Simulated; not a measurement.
# LaO3Fe2, HSE06: a self-consistent calculation at fixed positions

Program: an electronic-structure code (development build), plane waves with its own PAW datasets. The cell is a known structure type with other elements put in, at an estimated volume. It was generated, and needn't be a real material.

## Input

Lengths are in Å, energies in eV and positions fractional. Keys for the starting density, mixing and convergence are left out.

```yaml
crystal:
  lattice:
    - [3.22653047, 0.0, 0.0]
    - [-1.61326473, 2.79425785, 0.0]
    - [0.0, 0.0, 8.23628336]
  atoms:
    - { symbol: La, position: [0.0, 0.0, 0.5], spin: 0.0 }
    - { symbol: O, position: [0.33333, 0.66667, 0.665], spin: 0.0 }
    - { symbol: O, position: [0.66667, 0.33333, 0.335], spin: 0.0 }
    - { symbol: O, position: [0.0, 0.0, 0.0], spin: 0.0 }
    - { symbol: Fe, position: [0.33333, 0.66667, 0.1647], spin: 4.0 }
    - { symbol: Fe, position: [0.66667, 0.33333, 0.8353], spin: -4.0 }
kpoints:
  mp_grid: { grid: [4, 4, 1], shift: [0, 0, 0] }
magnetization:
  spin_polarized: true
scf:
  occupations: { method: fermi_dirac }
hamiltonian:
  pseudopotentials: { kind: paw }
  xc: hse06
basis:
  ecutwfc: 420
```

## Result

The hybrid ran on the mesh above. Its free energy and density were then corrected to a 6×6×3 mesh, by adding the change that a PBE run showed between the two meshes.

- Free energy: -16915.9347 eV per cell, -2819.3225 eV per atom (its zero depends on the PAW datasets)
- Valence electrons: 61
- Spin: collinear
- Total spin moment of the cell: about 0.0 μB

Electrons near each atom are the smooth valence density's integral over a sphere (radii in Å: La 1.40, O 0.95, Fe 1.40). The spheres may overlap, only waves up to 11 Å⁻¹ are summed, and the values aren't ionic charges. The spin moments are the program's own, from other spheres that don't overlap.

| Atom | Electrons | Spin moment, μB |
|---|---|---|
| La 1 | 8.70 | 0.00 |
| O 2 | 5.77 | -0.09 |
| O 3 | 5.77 | 0.09 |
| O 4 | 5.60 | 0.00 |
| Fe 5 | 14.98 | 3.48 |
| Fe 6 | 14.98 | -3.48 |

Long-wave Fourier components of the smooth valence density, as its integral over the cell times exp(-iG·r), in electrons:

| h k l | d, Å | Re | Im |
|---|---|---|---|
| 0 0 1 | 8.236 | 5.91 | 0.00 |
| 0 0 2 | 4.118 | -5.98 | 0.00 |
| 0 1 0 | 2.794 | -7.34 | -0.05 |
| 1 0 0 | 2.794 | -7.30 | 0.00 |
| 1 -1 0 | 2.794 | -7.34 | 0.05 |
| 0 0 3 | 2.745 | -12.3 | 0.00 |
| 0 1 1 | 2.646 | 7.18 | -0.13 |
| 0 1 -1 | 2.646 | -11.9 | 0.00 |
| 1 -1 1 | 2.646 | 7.18 | 0.13 |
| 1 -1 -1 | 2.646 | -11.9 | 0.00 |
| 1 0 1 | 2.646 | -11.9 | 0.00 |
| 1 0 -1 | 2.646 | 7.11 | 0.00 |
| 0 1 2 | 2.312 | 32.4 | -0.01 |
| 0 1 -2 | 2.312 | -7.88 | -0.05 |

This state isn't known to be the ground state. A hybrid can settle in a wrong state on a partly filled d or f shell, so these values are doubtful.
